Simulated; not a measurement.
# CH4, a composed functional: a self-consistent calculation at fixed positions

Program: an electronic-structure code (development build), plane waves with its own PAW datasets. The system is an isolated atom, molecule or cluster in a periodic box.

## Input

Lengths are in Å, energies in eV and positions fractional. Keys for the starting density, mixing and convergence are left out.

```yaml
crystal:
  lattice:
    - [10.085714, 0.0, 0.0]
    - [0.0, 10.02001, 0.0]
    - [0.0, 0.0, 10.127408]
  atoms:
    - { symbol: C, position: [0.474611266, 0.489383854, 0.502595492] }
    - { symbol: H, position: [0.577201077, 0.494691707, 0.566860124] }
    - { symbol: H, position: [0.494693642, 0.426551463, 0.421058285] }
    - { symbol: H, position: [0.422798923, 0.425571328, 0.578941715] }
    - { symbol: H, position: [0.443874154, 0.574428672, 0.504960096] }
kpoints:
  mp_grid: { grid: [1, 1, 1], shift: [0.0, 0.0, 0.0] }
magnetization:
  spin_polarized: false
scf:
  occupations: { method: fermi_dirac }
  lower_state_search: "off"
hamiltonian:
  pseudopotentials: { kind: paw }
  xc: { exchange: r2scan, correlation: pbesol }
basis:
  ecutwfc: 500
```

## Result

- Free energy: -317.1912 eV per cell, -63.4382 eV per atom (its zero depends on the PAW datasets)
- Energy extrapolated to zero smearing: -317.1912 eV per cell
- Valence electrons: 8
- k-points at the start of the run: 1
- Spin: not polarised

Electrons near each atom are the smooth valence density's integral over a sphere (radii in Å: C 1.06, H 0.66). The spheres may overlap, only waves up to 11 Å⁻¹ are summed, and the values aren't ionic charges.

| Atom | Electrons |
|---|---|
| C 1 | 4.68 |
| H 2 | 0.75 |
| H 3 | 0.91 |
| H 4 | 0.83 |
| H 5 | 1.15 |

Long-wave Fourier components of the smooth valence density, as its integral over the cell times exp(-iG·r), in electrons:

| h k l | d, Å | Re | Im |
|---|---|---|---|
| 0 0 1 | 10.127 | -7.37 | 0.48 |
| 1 0 0 | 10.086 | -7.33 | -0.97 |
| 0 1 0 | 10.020 | -7.37 | -0.71 |
| 1 0 1 | 7.146 | 6.79 | 0.54 |
| 1 0 -1 | 7.146 | 6.73 | 1.28 |
| 0 1 1 | 7.123 | 6.82 | 0.14 |
| 0 1 -1 | 7.123 | 6.78 | 1.04 |
| 1 1 0 | 7.108 | 6.66 | 1.50 |
| 1 -1 0 | 7.108 | 6.86 | 0.20 |
| 1 1 1 | 5.818 | -6.18 | -1.05 |
| 1 1 -1 | 5.818 | -6.16 | -1.63 |
| 1 -1 1 | 5.818 | -6.34 | 0.16 |
| 1 -1 -1 | 5.818 | -6.31 | -0.68 |
| 0 0 2 | 5.064 | 5.76 | -0.79 |

This state isn't known to be the ground state.
